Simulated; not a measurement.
# NiV2F6, a composed functional: a self-consistent calculation at fixed positions

Program: an electronic-structure code (development build), plane waves with its own PAW datasets. The cell is a known structure type with other elements put in, at an estimated volume. It was generated, and needn't be a real material.

## Input

Lengths are in Å, energies in eV and positions fractional. Keys for the starting density, mixing and convergence are left out.

```yaml
crystal:
  lattice:
    - [0.0, 3.708011, 0.0]
    - [4.891869, -1.854005, 0.0]
    - [2.572586, 0.0, -6.514208]
  atoms:
    - { symbol: Ni, position: [0.0, 0.0, 0.0] }
    - { symbol: V, position: [0.8148, 0.6126, 0.6554] }
    - { symbol: V, position: [0.2022, 0.3874, 0.3446] }
    - { symbol: F, position: [0.673, 0.308, 0.89] }
    - { symbol: F, position: [0.365, 0.692, 0.11] }
    - { symbol: F, position: [0.978, 0.93, 0.723] }
    - { symbol: F, position: [0.048, 0.07, 0.277] }
    - { symbol: F, position: [0.708, 0.384, 0.436] }
    - { symbol: F, position: [0.324, 0.616, 0.564] }
kpoints:
  mp_grid: { grid: [5, 4, 3], shift: [0.0, 0.0, 0.5] }
magnetization:
  spin_polarized: false
scf:
  occupations: { method: fermi_dirac, width: 0.131 }
  lower_state_search: "off"
hamiltonian:
  pseudopotentials: { kind: paw }
  xc: { exchange: { rpbe: 0.34, b88: 0.66 }, correlation: pbe }
basis:
  ecutwfc: 420
```

## Result

- Free energy: -16541.6265 eV per cell, -1837.9585 eV per atom (its zero depends on the PAW datasets)
- Energy extrapolated to zero smearing: -16541.2005 eV per cell
- Valence electrons: 86
- k-points at the start of the run: 31
- Spin: not polarised

Electrons near each atom are the smooth valence density's integral over a sphere (radii in Å: Ni 1.38, V 1.40, F 0.96). The spheres may overlap, only waves up to 11 Å⁻¹ are summed, and the values aren't ionic charges.

| Atom | Electrons |
|---|---|
| Ni 1 | 17.17 |
| V 2 | 13.29 |
| V 3 | 13.29 |
| F 4 | 6.74 |
| F 5 | 6.74 |
| F 6 | 6.76 |
| F 7 | 6.76 |
| F 8 | 6.78 |
| F 9 | 6.78 |

Long-wave Fourier components of the smooth valence density, as its integral over the cell times exp(-iG·r), in electrons:

| h k l | d, Å | Re | Im |
|---|---|---|---|
| 0 0 1 | 6.514 | -0.22 | 0.00 |
| 0 1 1 | 4.609 | 15.6 | 0.00 |
| 0 1 0 | 4.550 | -2.43 | 0.00 |
| 1 0 0 | 3.434 | 21.3 | -0.06 |
| 1 -1 0 | 3.434 | 21.3 | -0.06 |
| 0 1 2 | 3.279 | 31.0 | 0.00 |
| 0 0 2 | 3.257 | 6.82 | 0.00 |
| 1 0 1 | 3.228 | -10.1 | 1.76 |
| 1 -1 -1 | 3.228 | -10.1 | 1.76 |
| 0 1 -1 | 3.216 | 34.7 | 0.00 |
| 1 0 -1 | 2.878 | 24.0 | -0.62 |
| 1 -1 1 | 2.878 | 24.0 | -0.62 |
| 1 0 2 | 2.546 | -2.89 | 2.08 |
| 1 -1 -2 | 2.546 | -2.89 | 2.08 |

This state isn't known to be the ground state.
